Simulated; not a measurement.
# TlAlF4, PBE: a self-consistent calculation at fixed positions

Program: an electronic-structure code (development build), plane waves with its own PAW datasets. The cell is a known structure type with other elements put in, then strained and with its atoms displaced. It was generated, and needn't be a real material.

## Input

Lengths are in Å, energies in eV and positions fractional. Keys for the starting density, mixing and convergence are left out.

```yaml
crystal:
  lattice:
    - [3.490714, 0.006713, -0.078728]
    - [0.006713, 3.653139, 0.008738]
    - [-0.135698, 0.015062, 6.058573]
  atoms:
    - { symbol: Tl, position: [0.489859, 0.512657, 0.486802] }
    - { symbol: Al, position: [0.99569, 0.964645, 0.997286] }
    - { symbol: F, position: [0.52386, 0.014804, 0.981122] }
    - { symbol: F, position: [0.072668, 0.524561, 0.994826] }
    - { symbol: F, position: [0.979478, 0.975812, 0.253648] }
    - { symbol: F, position: [0.966418, 0.983222, 0.721842] }
kpoints:
  mp_grid: { grid: [5, 5, 3], shift: [0.5, 0.0, 0.5] }
magnetization:
  spin_polarized: false
scf:
  occupations: { method: fermi_dirac }
  lower_state_search: "off"
hamiltonian:
  pseudopotentials: { kind: paw }
  xc: pbe
basis:
  ecutwfc: 420
```

## Result

- Free energy: -15220.1254 eV per cell, -2536.6876 eV per atom (its zero depends on the PAW datasets)
- Energy extrapolated to zero smearing: -15220.1254 eV per cell
- Valence electrons: 44
- k-points at the start of the run: 38
- Spin: not polarised

Electrons near each atom are the smooth valence density's integral over a sphere (radii in Å: Tl 1.40, Al 1.40, F 0.96). The spheres may overlap, only waves up to 11 Å⁻¹ are summed, and the values aren't ionic charges.

| Atom | Electrons |
|---|---|
| Tl 1 | 11.11 |
| Al 2 | 7.13 |
| F 3 | 6.89 |
| F 4 | 6.86 |
| F 5 | 6.86 |
| F 6 | 6.81 |

Long-wave Fourier components of the smooth valence density, as its integral over the cell times exp(-iG·r), in electrons:

| h k l | d, Å | Re | Im |
|---|---|---|---|
| 0 0 1 | 6.054 | 3.05 | 0.06 |
| 0 1 0 | 3.653 | 4.54 | 2.76 |
| 1 0 0 | 3.488 | 3.91 | -0.20 |
| 0 1 1 | 3.135 | 6.91 | 0.87 |
| 0 1 -1 | 3.121 | 6.18 | -1.21 |
| 1 0 -1 | 3.083 | 6.49 | -1.30 |
| 0 0 2 | 3.027 | 7.48 | 1.15 |
| 1 0 1 | 2.965 | 5.19 | -1.41 |
| 1 1 0 | 2.528 | 6.45 | 7.03 |
| 1 -1 0 | 2.518 | 5.93 | 2.91 |
| 1 1 -1 | 2.357 | -13.9 | 4.95 |
| 1 -1 -1 | 2.355 | -14.5 | 2.06 |
| 1 0 -2 | 2.339 | -14.5 | -0.13 |
| 0 1 2 | 2.337 | -13.9 | -1.88 |

This state isn't known to be the ground state.
